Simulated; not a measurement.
# O6PtNa2H6, PBE: a self-consistent calculation at fixed positions

Program: an electronic-structure code (development build), plane waves with its own PAW datasets. The cell is a slab in vacuum. It was generated, and needn't be a real material.

## Input

Lengths are in Å, energies in eV and positions fractional. Keys for the starting density, mixing and convergence are left out.

```yaml
crystal:
  lattice:
    - [5.764199, 0.0, 0.0]
    - [-0.00181, 4.701355, 0.0]
    - [0.0, 0.0, 21.86129324]
  atoms:
    - { symbol: O, position: [0.017681, 0.257654, 0.51925105] }
    - { symbol: O, position: [0.426675, 0.250711, 0.44632375] }
    - { symbol: O, position: [0.984269, 0.257221, 0.38881506] }
    - { symbol: O, position: [0.76924, 0.743418, 0.61118494] }
    - { symbol: O, position: [0.854532, 0.743489, 0.45746874] }
    - { symbol: O, position: [0.300821, 0.749479, 0.51373041] }
    - { symbol: Pt, position: [0.143435, 0.001828, 0.45107807] }
    - { symbol: Na, position: [0.648234, 0.004618, 0.52663111] }
    - { symbol: Na, position: [0.143989, 0.003821, 0.60354148] }
    - { symbol: H, position: [0.117815, 0.403244, 0.5313451] }
    - { symbol: H, position: [0.413476, 0.40542, 0.41930659] }
    - { symbol: H, position: [0.893791, 0.407401, 0.40684625] }
    - { symbol: H, position: [0.665235, 0.593754, 0.60053546] }
    - { symbol: H, position: [0.867784, 0.598675, 0.485686] }
    - { symbol: H, position: [0.388913, 0.599386, 0.4972903] }
kpoints:
  mp_grid: { grid: [3, 4, 1], shift: [0.0, 0.0, 0.0] }
magnetization:
  spin_polarized: false
scf:
  occupations: { method: gaussian, width: 0.2494 }
  lower_state_search: "off"
hamiltonian:
  pseudopotentials: { kind: paw }
  xc: pbe
efield:
  axis: 3
  dipole_correction: true
basis:
  ecutwfc: 420
```

## Result

- Free energy: -18992.6455 eV per cell, -1266.1764 eV per atom (its zero depends on the PAW datasets)
- Energy extrapolated to zero smearing: -18992.5861 eV per cell
- Valence electrons: 78
- k-points at the start of the run: 7
- Spin: not polarised

Electrons near each atom are the smooth valence density's integral over a sphere (radii in Å: O 0.95, Pt 1.40, Na 1.40, H 0.66). The spheres may overlap, only waves up to 11 Å⁻¹ are summed, and the values aren't ionic charges.

| Atom | Electrons |
|---|---|
| O 1 | 5.83 |
| O 2 | 5.84 |
| O 3 | 5.74 |
| O 4 | 5.75 |
| O 5 | 5.85 |
| O 6 | 5.88 |
| Pt 7 | 17.11 |
| Na 8 | 8.42 |
| Na 9 | 8.21 |
| H 10 | 1.15 |
| H 11 | 1.12 |
| H 12 | 1.07 |
| H 13 | 1.11 |
| H 14 | 1.20 |
| H 15 | 1.13 |

Long-wave Fourier components of the smooth valence density, as its integral over the cell times exp(-iG·r), in electrons:

| h k l | d, Å | Re | Im |
|---|---|---|---|
| 0 0 1 | 21.861 | -70.7 | -1.24 |
| 0 0 2 | 10.931 | 51.6 | 3.60 |
| 0 0 3 | 7.287 | -28.3 | -7.31 |
| 1 0 0 | 5.764 | 18.3 | -8.83 |
| 1 0 1 | 5.574 | -19.1 | 6.02 |
| 1 0 -1 | 5.574 | -11.8 | 11.5 |
| 0 0 4 | 5.465 | 8.62 | 11.5 |
| 1 0 2 | 5.099 | 14.6 | -3.53 |
| 1 0 -2 | 5.099 | 1.85 | -12.9 |
| 0 1 0 | 4.701 | 25.0 | -0.16 |
| 0 1 1 | 4.596 | -30.8 | 1.81 |
| 0 1 -1 | 4.596 | -15.2 | -1.79 |
| 1 0 3 | 4.521 | -7.77 | 1.15 |
| 1 0 -3 | 4.521 | 8.01 | 12.3 |

This state isn't known to be the ground state.
